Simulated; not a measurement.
# NaCl, r2SCAN: a self-consistent calculation at fixed positions

Program: an electronic-structure code (development build), plane waves with its own PAW datasets. The cell matches entry 9006381 of the Crystallography Open Database, at 1.010 times its volume per atom.

## Input

Lengths are in Å, energies in eV and positions fractional. Keys for the starting density, mixing and convergence are left out.

```yaml
crystal:
  lattice:
    - [0.0, 2.87323603, 2.87323603]
    - [2.87323603, 0.0, 2.87323603]
    - [2.87323603, 2.87323603, 0.0]
  atoms:
    - { symbol: Na, position: [0.0, 0.0, 0.0] }
    - { symbol: Cl, position: [0.5, 0.5, 0.5] }
kpoints:
  mp_grid: { grid: [5, 5, 5], shift: [0.0, 0.0, 0.0] }
magnetization:
  spin_polarized: false
scf:
  occupations: { method: fermi_dirac }
  lower_state_search: "off"
hamiltonian:
  pseudopotentials: { kind: paw }
  xc: r2scan
basis:
  ecutwfc: 500
```

## Result

- Free energy: -2576.3085 eV per cell, -1288.1542 eV per atom (its zero depends on the PAW datasets)
- Energy extrapolated to zero smearing: -2576.3085 eV per cell
- Valence electrons: 16
- k-points at the start of the run: 10
- Spin: not polarised

Electrons near each atom are the smooth valence density's integral over a sphere (radii in Å: Na 1.40, Cl 1.28). The spheres may overlap, only waves up to 11 Å⁻¹ are summed, and the values aren't ionic charges.

| Atom | Electrons |
|---|---|
| Na 1 | 8.20 |
| Cl 2 | 6.24 |

Long-wave Fourier components of the smooth valence density, as its integral over the cell times exp(-iG·r), in electrons:

| h k l | d, Å | Re | Im |
|---|---|---|---|
| 0 0 1 | 3.318 | 2.84 | 0.00 |
| 0 1 0 | 3.318 | 2.84 | 0.00 |
| 1 0 0 | 3.318 | 2.84 | 0.00 |
| 1 1 1 | 3.318 | 2.84 | 0.00 |
| 0 1 1 | 2.873 | 9.86 | 0.00 |
| 1 0 1 | 2.873 | 9.86 | 0.00 |
| 1 1 0 | 2.873 | 9.86 | 0.00 |
| 0 1 -1 | 2.032 | 6.84 | 0.00 |
| 1 0 -1 | 2.032 | 6.84 | 0.00 |
| 1 1 2 | 2.032 | 6.84 | 0.00 |
| 1 -1 0 | 2.032 | 6.84 | 0.00 |
| 1 2 1 | 2.032 | 6.84 | 0.00 |
| 2 1 1 | 2.032 | 6.84 | 0.00 |
| 1 1 -1 | 1.733 | 4.04 | 0.00 |

This state isn't known to be the ground state.
